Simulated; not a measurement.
# Ge2Fe2O6, PBE: a self-consistent calculation at fixed positions

Program: an electronic-structure code (development build), plane waves with its own PAW datasets. The cell is a known structure type with other elements put in, then strained and with its atoms displaced. It was generated, and needn't be a real material.

## Input

Lengths are in Å, energies in eV and positions fractional. Keys for the starting density, mixing and convergence are left out.

```yaml
crystal:
  lattice:
    - [3.196554, -0.006545, -0.036161]
    - [-1.603945, 2.71985, 0.028014]
    - [-0.132328, 0.041974, 11.798648]
  atoms:
    - { symbol: Ge, position: [0.004889, 0.986633, 0.994428] }
    - { symbol: Ge, position: [0.986835, 0.997832, 0.5048] }
    - { symbol: Fe, position: [0.648159, 0.329642, 0.245363] }
    - { symbol: Fe, position: [0.306987, 0.654069, 0.748344] }
    - { symbol: O, position: [0.64415, 0.317995, 0.083297] }
    - { symbol: O, position: [0.351264, 0.68314, 0.583014] }
    - { symbol: O, position: [0.694823, 0.305319, 0.414923] }
    - { symbol: O, position: [0.305313, 0.640121, 0.908965] }
    - { symbol: O, position: [0.011826, 0.983932, 0.255028] }
    - { symbol: O, position: [0.988124, 0.009789, 0.755485] }
kpoints:
  mp_grid: { grid: [7, 7, 2], shift: [0.5, 0.5, 0.5] }
magnetization:
  spin_polarized: false
scf:
  occupations: { method: fermi_dirac }
  lower_state_search: "off"
hamiltonian:
  pseudopotentials: { kind: paw }
  xc: pbe
basis:
  ecutwfc: 420
```

## Result

- Free energy: -20950.8610 eV per cell, -2095.0861 eV per atom (its zero depends on the PAW datasets)
- Energy extrapolated to zero smearing: -20950.7475 eV per cell
- Valence electrons: 96
- k-points at the start of the run: 49
- Spin: not polarised

Electrons near each atom are the smooth valence density's integral over a sphere (radii in Å: Ge 1.40, Fe 1.40, O 0.95). The spheres may overlap, only waves up to 11 Å⁻¹ are summed, and the values aren't ionic charges.

| Atom | Electrons |
|---|---|
| Ge 1 | 13.18 |
| Ge 2 | 13.30 |
| Fe 3 | 17.00 |
| Fe 4 | 17.06 |
| O 5 | 5.70 |
| O 6 | 5.72 |
| O 7 | 5.67 |
| O 8 | 5.71 |
| O 9 | 5.78 |
| O 10 | 5.79 |

Long-wave Fourier components of the smooth valence density, as its integral over the cell times exp(-iG·r), in electrons:

| h k l | d, Å | Re | Im |
|---|---|---|---|
| 0 0 1 | 11.796 | 0.19 | 1.06 |
| 0 0 2 | 5.898 | -4.79 | 0.07 |
| 0 0 3 | 3.932 | -1.36 | 1.97 |
| 0 0 4 | 2.949 | 40.2 | 0.22 |
| 1 -1 0 | 2.760 | 6.41 | -0.68 |
| 1 0 0 | 2.750 | 8.39 | -1.07 |
| 0 1 0 | 2.716 | 7.64 | -0.19 |
| 1 -1 -1 | 2.701 | 27.6 | -2.33 |
| 1 0 -1 | 2.687 | -25.4 | -4.72 |
| 1 -1 1 | 2.673 | -25.4 | -3.57 |
| 1 0 1 | 2.669 | 24.9 | 1.72 |
| 0 1 1 | 2.651 | -25.8 | -1.27 |
| 0 1 -1 | 2.643 | 23.5 | 0.77 |
| 1 -1 -2 | 2.522 | 16.5 | 1.08 |

This state isn't known to be the ground state.
